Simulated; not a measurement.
# Hg4Cl4Se4Cu4, PBEsol: a self-consistent calculation at fixed positions

Program: an electronic-structure code (development build), plane waves with its own PAW datasets. The cell is a crystal's, with a point defect. It was generated, and needn't be a real material.

## Input

Lengths are in Å, energies in eV and positions fractional. Keys for the starting density, mixing and convergence are left out.

```yaml
crystal:
  lattice:
    - [6.62433, -0.081379, 0.032653]
    - [-0.149485, 12.897187, 0.327695]
    - [0.019996, 0.109246, 4.183917]
  atoms:
    - { symbol: Hg, position: [0.098204, 0.259486, 0.996385] }
    - { symbol: Cl, position: [0.878247, 0.736833, 0.004234] }
    - { symbol: Hg, position: [0.606673, 0.23419, 0.988693] }
    - { symbol: Hg, position: [0.384358, 0.756565, 0.995487] }
    - { symbol: Se, position: [0.351434, 0.114955, 0.000514] }
    - { symbol: Se, position: [0.662998, 0.871884, 0.020196] }
    - { symbol: Se, position: [0.841462, 0.392776, 0.007836] }
    - { symbol: Se, position: [0.173459, 0.614195, 0.032394] }
    - { symbol: Cu, position: [0.25237, 0.042116, 0.523314] }
    - { symbol: Cu, position: [0.750698, 0.952479, 0.496381] }
    - { symbol: Cu, position: [0.734432, 0.451843, 0.502875] }
    - { symbol: Cu, position: [0.248365, 0.54416, 0.503602] }
    - { symbol: Hg, position: [0.337442, 0.373208, 0.492627] }
    - { symbol: Cl, position: [0.652602, 0.635627, 0.485196] }
    - { symbol: Cl, position: [0.861843, 0.121569, 0.50607] }
    - { symbol: Cl, position: [0.15377, 0.87257, 0.504357] }
kpoints:
  mp_grid: { grid: [3, 2, 4], shift: [0.5, 0.5, 0.0] }
magnetization:
  spin_polarized: false
scf:
  occupations: { method: fermi_dirac }
  lower_state_search: "off"
hamiltonian:
  pseudopotentials: { kind: paw }
  xc: pbesol
basis:
  ecutwfc: 420
```

## Result

- Free energy: -106967.8350 eV per cell, -6685.4897 eV per atom (its zero depends on the PAW datasets)
- Energy extrapolated to zero smearing: -106967.8085 eV per cell
- Valence electrons: 248
- k-points at the start of the run: 12
- Spin: not polarised

Electrons near each atom are the smooth valence density's integral over a sphere (radii in Å: Hg 1.40, Cl 1.28, Se 1.40, Cu 1.40). The spheres may overlap, only waves up to 11 Å⁻¹ are summed, and the values aren't ionic charges.

| Atom | Electrons |
|---|---|
| Hg 1 | 18.67 |
| Cl 2 | 6.21 |
| Hg 3 | 18.76 |
| Hg 4 | 18.79 |
| Se 5 | 15.35 |
| Se 6 | 15.25 |
| Se 7 | 15.18 |
| Se 8 | 15.35 |
| Cu 9 | 18.52 |
| Cu 10 | 18.46 |
| Cu 11 | 18.49 |
| Cu 12 | 18.75 |
| Hg 13 | 18.65 |
| Cl 14 | 6.16 |
| Cl 15 | 6.19 |
| Cl 16 | 6.17 |

Long-wave Fourier components of the smooth valence density, as the integral over the cell of the density times exp(-iG·r), in electrons:

| h k l | d, Å | Re | Im |
|---|---|---|---|
| 0 1 0 | 12.881 | -8.79 | -19.4 |
| 1 0 0 | 6.623 | -17.2 | -17.6 |
| 0 2 0 | 6.441 | 6.29 | 12.5 |
| 1 -1 0 | 5.949 | -10.8 | 13.2 |
| 1 1 0 | 5.833 | -10.4 | 2.78 |
| 1 -2 0 | 4.674 | 58.4 | 6.76 |
| 1 2 0 | 4.562 | -41.2 | 2.22 |
| 0 3 0 | 4.294 | 2.54 | -0.82 |
| 0 0 1 | 4.180 | 6.48 | -1.30 |
| 0 1 1 | 4.037 | 10.9 | 1.31 |
| 0 1 -1 | 3.917 | 2.68 | -6.03 |
| 1 -3 0 | 3.643 | 20.1 | -25.0 |
| 0 2 1 | 3.592 | -91.0 | -12.0 |
| 1 3 0 | 3.564 | 2.95 | 2.17 |

This state isn't known to be the ground state.
